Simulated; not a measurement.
# BiRbTe6, a composed functional: a self-consistent calculation at fixed positions

Program: an electronic-structure code (development build), plane waves with its own PAW datasets. The cell is a known structure type with other elements put in, at an estimated volume. It was generated, and needn't be a real material.

## Input

Lengths are in Å, energies in eV and positions fractional. Keys for the starting density, mixing and convergence are left out.

```yaml
crystal:
  lattice:
    - [4.784509, 2.762334, 3.262884]
    - [-4.784509, 2.762334, 3.262884]
    - [0.0, -5.524681, 3.262884]
  atoms:
    - { symbol: Bi, position: [0.0, 0.0, 0.0] }
    - { symbol: Rb, position: [0.5, 0.5, 0.5] }
    - { symbol: Te, position: [0.716, 0.789, 0.103] }
    - { symbol: Te, position: [0.103, 0.716, 0.789] }
    - { symbol: Te, position: [0.789, 0.103, 0.716] }
    - { symbol: Te, position: [0.284, 0.211, 0.897] }
    - { symbol: Te, position: [0.897, 0.284, 0.211] }
    - { symbol: Te, position: [0.211, 0.897, 0.284] }
kpoints:
  mp_grid: { grid: [2, 2, 2], shift: [0, 0, 0] }
magnetization:
  spin_polarized: false
scf:
  occupations: { method: fermi_dirac }
hamiltonian:
  pseudopotentials: { kind: paw }
  xc:
    exchange: pbe
    correlation: pbe
    exx: { coeff: 0.279, omega: 0.278 }
basis:
  ecutwfc: 420
```

## Result

The hybrid ran on the mesh above. Its free energy and density were then corrected to a 3×3×3 mesh, by adding the change that a PBE run showed between the two meshes.

- Free energy: -57562.7314 eV per cell, -7195.3414 eV per atom (its zero depends on the PAW datasets)
- Valence electrons: 120
- k-points at the start of the run: 4
- Spin: not polarised

Electrons near each atom are the smooth valence density's integral over a sphere (radii in Å: Bi 1.40, Rb 1.40, Te 1.40). The spheres may overlap, only waves up to 11 Å⁻¹ are summed, and the values aren't ionic charges.

| Atom | Electrons |
|---|---|
| Bi 1 | 14.49 |
| Rb 2 | 7.48 |
| Te 3 | 14.33 |
| Te 4 | 14.33 |
| Te 5 | 14.33 |
| Te 6 | 14.33 |
| Te 7 | 14.33 |
| Te 8 | 14.33 |

Long-wave Fourier components of the smooth valence density, as its integral over the cell times exp(-iG·r), in electrons:

| h k l | d, Å | Re | Im |
|---|---|---|---|
| 0 0 1 | 6.325 | 28.4 | 0.00 |
| 1 0 0 | 6.325 | 28.4 | 0.00 |
| 0 1 0 | 6.325 | 28.4 | 0.00 |
| 1 -1 0 | 4.785 | 11.1 | 0.00 |
| 0 1 -1 | 4.785 | 11.1 | 0.00 |
| 1 0 -1 | 4.785 | 11.1 | 0.00 |
| 0 1 1 | 4.214 | 20.8 | 0.00 |
| 1 0 1 | 4.214 | 20.8 | 0.00 |
| 1 1 0 | 4.214 | 20.8 | 0.00 |
| 1 -1 1 | 3.816 | 18.1 | 0.00 |
| 1 -1 -1 | 3.816 | 18.1 | 0.00 |
| 1 1 -1 | 3.816 | 18.1 | 0.00 |
| 1 1 1 | 3.263 | -42.9 | 0.00 |
| 0 0 2 | 3.162 | -17.2 | 0.00 |

This state isn't known to be the ground state.
